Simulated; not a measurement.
# Sm2NO3Co, r2SCAN +U: a self-consistent calculation at fixed positions

Program: an electronic-structure code (development build), plane waves with its own PAW datasets. The cell is a known structure type with other elements put in, at an estimated volume. It was generated, and needn't be a real material.

## Input

Lengths are in Å, energies in eV and positions fractional. Keys for the starting density, mixing and convergence are left out.

```yaml
crystal:
  lattice:
    - [0.0, 3.68465586, 0.0]
    - [3.68465586, 0.0, 0.0]
    - [1.84232843, 1.84232843, -6.23132246]
  atoms:
    - { symbol: Sm, position: [0.6517, 0.6517, 0.6966] }
    - { symbol: "N", position: [0.17, 0.17, 0.66] }
    - { symbol: O, position: [0.5086, 0.0086, 0.9828] }
    - { symbol: O, position: [0.0086, 0.5086, 0.9828] }
    - { symbol: Co, position: [0.0, 0.0, 0.0] }
    - { symbol: O, position: [0.8335, 0.8335, 0.333] }
    - { symbol: Sm, position: [0.3649, 0.3649, 0.2702] }
kpoints:
  mp_grid: { grid: [5, 5, 3], shift: [0.0, 0.0, 0.5] }
magnetization:
  spin_polarized: true
scf:
  occupations: { method: fermi_dirac }
hamiltonian:
  pseudopotentials: { kind: paw }
  xc: r2scan
  hubbard:
    projectors: all-electron-ortho-atomic
    sites:
      - { species: Co, l: d, u_eff: 6.48 }
      - { species: Sm, l: f, u_eff: 6.24 }
basis:
  ecutwfc: 500
```

## Result

- Free energy: -23741.7821 eV per cell, -3391.6832 eV per atom (its zero depends on the PAW datasets)
- Energy extrapolated to zero smearing: -23741.7705 eV per cell
- Valence electrons: 72
- k-points at the start of the run: 24
- Spin: collinear
- Total spin moment of the cell: about 12.0 μB

Electrons near each atom are the smooth valence density's integral over a sphere (radii in Å: Sm 1.40, N 1.02, O 0.95, Co 1.39). The spheres may overlap, only waves up to 11 Å⁻¹ are summed, and the values aren't ionic charges. The spin moments are the program's own, from other spheres that don't overlap.

| Atom | Electrons | Spin moment, μB |
|---|---|---|
| Sm 1 | 13.60 | 4.89 |
| N 2 | 4.78 | -0.40 |
| O 3 | 5.85 | -0.08 |
| O 4 | 5.85 | -0.08 |
| Co 5 | 18.01 | 2.23 |
| O 6 | 5.73 | -0.05 |
| Sm 7 | 13.53 | 4.94 |

Long-wave Fourier components of the smooth valence density, as its integral over the cell times exp(-iG·r), in electrons:

| h k l | d, Å | Re | Im |
|---|---|---|---|
| 0 0 1 | 6.231 | 15.4 | -0.27 |
| 0 1 0 | 3.534 | 5.49 | 1.50 |
| 0 1 1 | 3.534 | 5.47 | -1.50 |
| 1 0 0 | 3.534 | 5.49 | 1.50 |
| 1 0 1 | 3.534 | 5.47 | -1.50 |
| 0 0 2 | 3.116 | 2.30 | -0.72 |
| 0 1 2 | 2.757 | 18.4 | 1.95 |
| 0 1 -1 | 2.757 | 18.4 | -1.96 |
| 1 0 2 | 2.757 | 18.4 | 1.95 |
| 1 0 -1 | 2.757 | 18.4 | -1.96 |
| 1 1 1 | 2.605 | 25.3 | 0.00 |
| 1 -1 0 | 2.605 | 25.2 | 0.00 |
| 1 1 2 | 2.404 | -3.06 | -2.15 |
| 1 -1 1 | 2.404 | -3.06 | -2.13 |

This state isn't known to be the ground state. An open f shell has many self-consistent states, and a run often ends in a higher one.
